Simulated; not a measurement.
# Au6K2H4, r2SCAN: a self-consistent calculation at fixed positions

Program: an electronic-structure code (development build), plane waves with its own PAW datasets. The cell is a known structure type with other elements put in, then strained and with its atoms displaced. It was generated, and needn't be a real material.

## Input

Lengths are in Å, energies in eV and positions fractional. Keys for the starting density, mixing and convergence are left out.

```yaml
crystal:
  lattice:
    - [-0.018704, 3.92975, 0.000451]
    - [7.455538, -2.000307, -0.039188]
    - [3.424161, -0.016929, -6.983647]
  atoms:
    - { symbol: Au, position: [0.634323, 0.408868, 0.558836] }
    - { symbol: Au, position: [0.259689, 0.621242, 0.445536] }
    - { symbol: K, position: [0.097337, 0.266707, 0.007913] }
    - { symbol: K, position: [0.853922, 0.680797, 0.07] }
    - { symbol: Au, position: [0.580635, 0.178127, 0.331219] }
    - { symbol: Au, position: [0.456611, 0.812023, 0.638728] }
    - { symbol: H, position: [0.574308, 0.063426, 0.776451] }
    - { symbol: H, position: [0.523336, 0.935332, 0.261292] }
    - { symbol: H, position: [0.245391, 0.347236, 0.342773] }
    - { symbol: H, position: [0.770804, 0.553019, 0.739868] }
    - { symbol: Au, position: [0.081313, 0.132357, 0.630475] }
    - { symbol: Au, position: [0.882845, 0.871989, 0.421257] }
kpoints:
  mp_grid: { grid: [5, 3, 3], shift: [0.0, 0.5, 0.5] }
magnetization:
  spin_polarized: false
scf:
  occupations: { method: fermi_dirac }
  lower_state_search: "off"
hamiltonian:
  pseudopotentials: { kind: paw }
  xc: r2scan
basis:
  ecutwfc: 500
```

## Result

- Free energy: -82122.6129 eV per cell, -6843.5511 eV per atom (its zero depends on the PAW datasets)
- Energy extrapolated to zero smearing: -82122.5493 eV per cell
- Valence electrons: 136
- k-points at the start of the run: 23
- Spin: not polarised

Electrons near each atom are the smooth valence density's integral over a sphere (radii in Å: Au 1.40, K 1.40, H 0.66). The spheres may overlap, only waves up to 11 Å⁻¹ are summed, and the values aren't ionic charges.

| Atom | Electrons |
|---|---|
| Au 1 | 18.19 |
| Au 2 | 18.31 |
| K 3 | 7.89 |
| K 4 | 7.85 |
| Au 5 | 17.92 |
| Au 6 | 18.31 |
| H 7 | 0.52 |
| H 8 | 0.57 |
| H 9 | 0.53 |
| H 10 | 0.53 |
| Au 11 | 17.91 |
| Au 12 | 18.38 |

Long-wave Fourier components of the smooth valence density, as its integral over the cell times exp(-iG·r), in electrons:

| h k l | d, Å | Re | Im |
|---|---|---|---|
| 0 0 1 | 6.966 | -64.5 | -0.51 |
| 0 1 0 | 6.668 | 6.80 | 1.44 |
| 0 1 1 | 6.463 | -5.11 | -7.19 |
| 0 1 -1 | 4.008 | -2.69 | -8.06 |
| 0 1 2 | 3.874 | -21.0 | 12.2 |
| 1 -1 0 | 3.778 | 5.41 | 3.27 |
| 1 0 0 | 3.761 | -5.86 | 3.91 |
| 0 2 1 | 3.720 | -12.5 | -1.84 |
| 1 -1 -1 | 3.512 | 11.8 | -10.3 |
| 1 0 1 | 3.498 | 23.5 | -0.08 |
| 0 0 2 | 3.483 | 23.5 | -8.38 |
| 0 2 0 | 3.334 | -20.5 | -4.97 |
| 0 2 2 | 3.232 | 7.14 | 11.7 |
| 1 -1 1 | 3.158 | -8.63 | 5.37 |

This state isn't known to be the ground state.
